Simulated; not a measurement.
# O3PdSr2, r2SCAN: a self-consistent calculation at fixed positions

Program: an electronic-structure code (development build), plane waves with its own PAW datasets. The cell is strained, with displaced atoms. It was generated, and needn't be a real material.

## Input

Lengths are in Å, energies in eV and positions fractional. Keys for the starting density, mixing and convergence are left out.

```yaml
crystal:
  lattice:
    - [0.011752, 3.644897, 0.017299]
    - [4.093357, 0.013234, -0.055682]
    - [2.142309, 1.797666, -6.769819]
  atoms:
    - { symbol: O, position: [0.974361, 0.491078, 0.994508] }
    - { symbol: Pd, position: [0.017537, 0.990408, 0.008787] }
    - { symbol: O, position: [0.163719, 0.13827, 0.685075] }
    - { symbol: O, position: [0.833748, 0.850736, 0.322027] }
    - { symbol: Sr, position: [0.340511, 0.326913, 0.308285] }
    - { symbol: Sr, position: [0.642965, 0.643926, 0.70561] }
kpoints:
  mp_grid: { grid: [5, 5, 3], shift: [0.0, 0.0, 0.5] }
magnetization:
  spin_polarized: false
scf:
  occupations: { method: fermi_dirac, width: 0.0286 }
  lower_state_search: "off"
hamiltonian:
  pseudopotentials: { kind: paw }
  xc: r2scan
basis:
  ecutwfc: 500
```

## Result

- Free energy: -15807.1556 eV per cell, -2634.5259 eV per atom (its zero depends on the PAW datasets)
- Energy extrapolated to zero smearing: -15807.1556 eV per cell
- Valence electrons: 56
- k-points at the start of the run: 38
- Spin: not polarised

Electrons near each atom are the smooth valence density's integral over a sphere (radii in Å: O 0.95, Pd 1.40, Sr 1.40). The spheres may overlap, only waves up to 11 Å⁻¹ are summed, and the values aren't ionic charges.

| Atom | Electrons |
|---|---|
| O 1 | 5.66 |
| Pd 2 | 17.34 |
| O 3 | 5.59 |
| O 4 | 5.61 |
| Sr 5 | 8.02 |
| Sr 6 | 8.03 |

Long-wave Fourier components of the smooth valence density, as the integral over the cell of the density times exp(-iG·r), in electrons:

| h k l | d, Å | Re | Im |
|---|---|---|---|
| 0 0 1 | 6.749 | 12.0 | -0.34 |
| 0 1 1 | 3.946 | 5.77 | -0.71 |
| 0 1 0 | 3.887 | 8.40 | 0.16 |
| 1 0 0 | 3.527 | 16.3 | -0.93 |
| 1 0 1 | 3.510 | 16.7 | -1.28 |
| 0 0 2 | 3.374 | 2.52 | -0.05 |
| 0 1 2 | 3.069 | 6.92 | -1.05 |
| 0 1 -1 | 2.987 | 7.01 | 1.96 |
| 1 0 -1 | 2.845 | 14.9 | 0.47 |
| 1 0 2 | 2.819 | 14.5 | -1.38 |
| 1 1 1 | 2.731 | 23.2 | -1.21 |
| 1 -1 0 | 2.713 | 22.8 | -2.81 |
| 1 1 2 | 2.541 | 0.19 | -2.84 |
| 1 -1 -1 | 2.539 | -0.44 | -1.43 |

This state isn't known to be the ground state.
